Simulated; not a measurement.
# Cd8Sr4Ge8, PBE: a self-consistent calculation at fixed positions

Program: an electronic-structure code (development build), plane waves with its own PAW datasets. The cell is a crystal's, with a point defect. It was generated, and needn't be a real material.

## Input

Lengths are in Å, energies in eV and positions fractional. Keys for the starting density, mixing and convergence are left out.

```yaml
crystal:
  lattice:
    - [-0.035308, 9.268012, -0.176973]
    - [9.405607, -0.035308, -0.006291]
    - [2.346586, 2.421016, -5.862878]
  atoms:
    - { symbol: Cd, position: [0.00395, 0.997268, 0.007246] }
    - { symbol: Sr, position: [0.998395, 0.499242, 0.997727] }
    - { symbol: Sr, position: [0.496526, 0.992715, 0.995987] }
    - { symbol: Sr, position: [0.502766, 0.489693, 0.008873] }
    - { symbol: Ge, position: [0.194609, 0.196338, 0.220024] }
    - { symbol: Ge, position: [0.196063, 0.695984, 0.21691] }
    - { symbol: Ge, position: [0.696557, 0.198326, 0.209279] }
    - { symbol: Ge, position: [0.692912, 0.699219, 0.216773] }
    - { symbol: Ge, position: [0.306177, 0.305573, 0.780316] }
    - { symbol: Ge, position: [0.310143, 0.802063, 0.780047] }
    - { symbol: Ge, position: [0.808405, 0.305814, 0.766797] }
    - { symbol: Ge, position: [0.796664, 0.803917, 0.787604] }
    - { symbol: Cd, position: [0.376911, 0.133676, 0.49957] }
    - { symbol: Sr, position: [0.369139, 0.622993, 0.513633] }
    - { symbol: Cd, position: [0.873873, 0.123584, 0.497586] }
    - { symbol: Cd, position: [0.884951, 0.62692, 0.504839] }
    - { symbol: Cd, position: [0.128003, 0.377974, 0.503176] }
    - { symbol: Cd, position: [0.131853, 0.872253, 0.508822] }
    - { symbol: Cd, position: [0.62852, 0.372884, 0.50223] }
    - { symbol: Cd, position: [0.625561, 0.87966, 0.504451] }
kpoints:
  mp_grid: { grid: [2, 2, 3], shift: [0.5, 0.0, 0.5] }
magnetization:
  spin_polarized: false
scf:
  occupations: { method: fermi_dirac }
  lower_state_search: "off"
hamiltonian:
  pseudopotentials: { kind: paw }
  xc: pbe
basis:
  ecutwfc: 420
```

## Result

- Free energy: -114575.4703 eV per cell, -5728.7735 eV per atom (its zero depends on the PAW datasets)
- Energy extrapolated to zero smearing: -114575.3473 eV per cell
- Valence electrons: 312
- k-points at the start of the run: 6
- Spin: not polarised

Electrons near each atom are the smooth valence density's integral over a sphere (radii in Å: Cd 1.40, Sr 1.40, Ge 1.40). The spheres may overlap, only waves up to 11 Å⁻¹ are summed, and the values aren't ionic charges.

| Atom | Electrons |
|---|---|
| Cd 1 | 18.52 |
| Sr 2 | 7.96 |
| Sr 3 | 7.96 |
| Sr 4 | 7.97 |
| Ge 5 | 12.84 |
| Ge 6 | 12.92 |
| Ge 7 | 12.84 |
| Ge 8 | 12.90 |
| Ge 9 | 12.93 |
| Ge 10 | 12.94 |
| Ge 11 | 12.88 |
| Ge 12 | 12.87 |
| Cd 13 | 18.72 |
| Sr 14 | 8.28 |
| Cd 15 | 18.70 |
| Cd 16 | 18.73 |
| Cd 17 | 18.75 |
| Cd 18 | 18.73 |
| Cd 19 | 18.75 |
| Cd 20 | 18.74 |

Long-wave Fourier components of the smooth valence density, as its integral over the cell times exp(-iG·r), in electrons:

| h k l | d, Å | Re | Im |
|---|---|---|---|
| 0 1 0 | 8.714 | 16.4 | -7.37 |
| 1 0 0 | 8.493 | 16.5 | 5.60 |
| 1 -1 0 | 6.625 | 7.57 | -9.29 |
| 1 0 1 | 6.061 | 2.36 | -6.90 |
| 0 1 1 | 5.987 | 2.57 | 7.74 |
| 0 0 1 | 5.814 | -71.5 | 2.31 |
| 1 1 1 | 5.794 | 19.9 | -4.64 |
| 1 1 0 | 5.655 | -0.17 | 2.27 |
| 1 -1 1 | 4.428 | 12.4 | 6.95 |
| 0 2 1 | 4.362 | -34.7 | -8.92 |
| 2 0 1 | 4.361 | -33.7 | 7.15 |
| 0 2 0 | 4.357 | -37.6 | 12.6 |
| 1 -1 -1 | 4.314 | 13.1 | 10.7 |
| 2 0 0 | 4.247 | -36.1 | -10.2 |

This state isn't known to be the ground state.
